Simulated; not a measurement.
# Se2Tb, a composed functional: a self-consistent calculation at fixed positions

Program: an electronic-structure code (development build), plane waves with its own PAW datasets. The cell is a known structure type with other elements put in, then strained and with its atoms displaced. It was generated, and needn't be a real material.

## Input

Lengths are in Å, energies in eV and positions fractional. Keys for the starting density, mixing and convergence are left out.

```yaml
crystal:
  lattice:
    - [4.100419, 0.032391, -0.007133]
    - [-2.022158, 3.53926, -0.012378]
    - [-0.008415, -0.021721, 4.924454]
  atoms:
    - { symbol: Se, position: [0.340462, 0.673204, 0.511538] }
    - { symbol: Se, position: [0.677842, 0.345046, 0.501794] }
    - { symbol: Tb, position: [0.005252, 0.017796, 0.008177] }
kpoints:
  mp_grid: { grid: [5, 5, 4], shift: [0.0, 0.0, 0.0] }
magnetization:
  spin_polarized: false
scf:
  occupations: { method: tetrahedron }
hamiltonian:
  pseudopotentials: { kind: paw }
  xc: { exchange: r2scan, correlation: pbe }
basis:
  ecutwfc: 500
```

## Result

- Free energy: -20905.0198 eV per cell, -6968.3399 eV per atom (its zero depends on the PAW datasets)
- Valence electrons: 51
- k-points at the start of the run: 51
- Spin: not polarised

Electrons near each atom are the smooth valence density's integral over a sphere (radii in Å: Se 1.40, Tb 1.40). The spheres may overlap, only waves up to 11 Å⁻¹ are summed, and the values aren't ionic charges.

| Atom | Electrons |
|---|---|
| Se 1 | 15.37 |
| Se 2 | 15.37 |
| Tb 3 | 16.67 |

Long-wave Fourier components of the smooth valence density, as its integral over the cell times exp(-iG·r), in electrons:

| h k l | d, Å | Re | Im |
|---|---|---|---|
| 0 0 1 | 4.924 | -12.1 | 0.36 |
| 1 0 0 | 3.576 | 1.27 | 0.25 |
| 0 1 0 | 3.555 | 0.59 | -0.75 |
| 1 -1 0 | 3.528 | 1.00 | 1.03 |
| 1 0 -1 | 2.904 | 21.1 | 0.06 |
| 0 1 -1 | 2.895 | 22.7 | -0.86 |
| 1 0 1 | 2.884 | 22.0 | -2.03 |
| 0 1 1 | 2.870 | 21.3 | -2.84 |
| 1 -1 1 | 2.870 | 21.1 | -0.11 |
| 1 -1 -1 | 2.866 | 22.1 | 1.92 |
| 0 0 2 | 2.462 | 28.4 | -2.57 |
| 1 1 0 | 2.066 | 24.1 | -3.03 |
| 2 -1 0 | 2.050 | 24.1 | -0.56 |
| 1 -2 0 | 2.038 | 23.8 | 2.43 |

This state isn't known to be the ground state.
